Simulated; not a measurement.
# YSe, a composed functional: a self-consistent calculation at fixed positions

Program: an electronic-structure code (development build), plane waves with its own PAW datasets. The cell is a known structure type with other elements put in, at an estimated volume, with no exact symmetry. It was generated, and needn't be a real material.

## Input

Lengths are in Å, energies in eV and positions fractional. Keys for the starting density, mixing and convergence are left out.

```yaml
crystal:
  lattice:
    - [0.01175206, 2.88482221, 2.85179755]
    - [2.89395279, -0.01057816, 2.87412777]
    - [2.88233206, 2.89553169, 0.00104258]
  atoms:
    - { symbol: "Y", position: [0.45096, 0.558297, 0.466872] }
    - { symbol: Se, position: [0.97663, 0.999743, 0.020885] }
kpoints:
  mp_grid: { grid: [5, 5, 5], shift: [0.0, 0.0, 0.5] }
magnetization:
  spin_polarized: false
scf:
  occupations: { method: fermi_dirac }
  lower_state_search: "off"
hamiltonian:
  pseudopotentials: { kind: paw }
  xc: { exchange: slater, correlation: lyp }
basis:
  ecutwfc: 420
```

## Result

- Free energy: -9049.1874 eV per cell, -4524.5937 eV per atom (its zero depends on the PAW datasets)
- Energy extrapolated to zero smearing: -9049.1690 eV per cell
- Valence electrons: 27
- k-points at the start of the run: 63
- Spin: not polarised

Electrons near each atom are the smooth valence density's integral over a sphere (radii in Å: Y 1.40, Se 1.40). The spheres may overlap, only waves up to 11 Å⁻¹ are summed, and the values aren't ionic charges.

| Atom | Electrons |
|---|---|
| Y 1 | 8.96 |
| Se 2 | 15.20 |

Long-wave Fourier components of the smooth valence density, as its integral over the cell times exp(-iG·r), in electrons:

| h k l | d, Å | Re | Im |
|---|---|---|---|
| 0 1 0 | 3.343 | 6.16 | 2.16 |
| 1 1 1 | 3.326 | 5.84 | -0.69 |
| 0 0 1 | 3.325 | 5.78 | -2.76 |
| 1 0 0 | 3.308 | 5.92 | -0.08 |
| 1 0 1 | 2.895 | 15.0 | 2.65 |
| 0 1 1 | 2.882 | 15.4 | -2.16 |
| 1 1 0 | 2.862 | 15.4 | 1.27 |
| 0 1 -1 | 2.043 | 10.4 | -0.53 |
| 1 1 2 | 2.043 | 10.7 | 0.11 |
| 1 -1 0 | 2.043 | 10.2 | 2.97 |
| 1 2 1 | 2.039 | 10.8 | -0.47 |
| 2 1 1 | 2.028 | 10.4 | 2.56 |
| 1 0 -1 | 2.023 | 10.5 | 2.46 |
| 1 -1 1 | 1.748 | 5.37 | -1.50 |

This state isn't known to be the ground state.
